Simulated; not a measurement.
# Al4Eu2, PBE: a self-consistent calculation at fixed positions

Program: an electronic-structure code (development build), plane waves with its own PAW datasets. The cell is strained, with displaced atoms. It was generated, and needn't be a real material.

## Input

Lengths are in Å, energies in eV and positions fractional. Keys for the starting density, mixing and convergence are left out.

```yaml
crystal:
  lattice:
    - [-0.003986, 3.97272, 3.944673]
    - [3.960948, -0.009458, 3.950145]
    - [3.960422, 3.977666, -0.008932]
  atoms:
    - { symbol: Al, position: [0.669673, 0.622185, 0.587804] }
    - { symbol: Al, position: [0.117116, 0.555487, 0.642143] }
    - { symbol: Al, position: [0.605031, 0.583395, 0.222201] }
    - { symbol: Al, position: [0.602662, 0.110103, 0.662785] }
    - { symbol: Eu, position: [0.999397, 0.007762, 0.999306] }
    - { symbol: Eu, position: [0.189988, 0.269672, 0.25338] }
kpoints:
  mp_grid: { grid: [4, 4, 4], shift: [0.5, 0.5, 0.5] }
magnetization:
  spin_polarized: false
scf:
  occupations: { method: methfessel_paxton, width: 0.0745 }
  lower_state_search: "off"
hamiltonian:
  pseudopotentials: { kind: paw }
  xc: pbe
basis:
  ecutwfc: 420
```

## Result

- Free energy: -19670.6890 eV per cell, -3278.4482 eV per atom (its zero depends on the PAW datasets)
- Energy extrapolated to zero smearing: -19670.6915 eV per cell
- Valence electrons: 46
- k-points at the start of the run: 32
- Spin: not polarised

Electrons near each atom are the smooth valence density's integral over a sphere (radii in Å: Al 1.40, Eu 1.40). The spheres may overlap, only waves up to 11 Å⁻¹ are summed, and the values aren't ionic charges.

| Atom | Electrons |
|---|---|
| Al 1 | 2.26 |
| Al 2 | 2.25 |
| Al 3 | 2.26 |
| Al 4 | 2.16 |
| Eu 5 | 14.85 |
| Eu 6 | 14.89 |

Long-wave Fourier components of the smooth valence density, as its integral over the cell times exp(-iG·r), in electrons:

| h k l | d, Å | Re | Im |
|---|---|---|---|
| 0 1 0 | 4.584 | 8.50 | -12.1 |
| 0 0 1 | 4.583 | 9.75 | -11.0 |
| 1 0 0 | 4.576 | 15.6 | -9.70 |
| 1 1 1 | 4.569 | 7.98 | 9.70 |
| 1 0 1 | 3.980 | 1.26 | -4.23 |
| 0 1 1 | 3.963 | 1.50 | 1.23 |
| 1 1 0 | 3.952 | -0.42 | -3.62 |
| 1 -1 0 | 2.810 | 16.8 | 4.76 |
| 0 1 -1 | 2.809 | 18.0 | -1.77 |
| 1 1 2 | 2.807 | 17.9 | 1.79 |
| 1 0 -1 | 2.799 | 17.2 | 3.09 |
| 2 1 1 | 2.799 | 16.3 | 4.78 |
| 1 2 1 | 2.797 | 17.7 | 0.42 |
| 1 -1 1 | 2.400 | 11.1 | -6.43 |

This state isn't known to be the ground state.
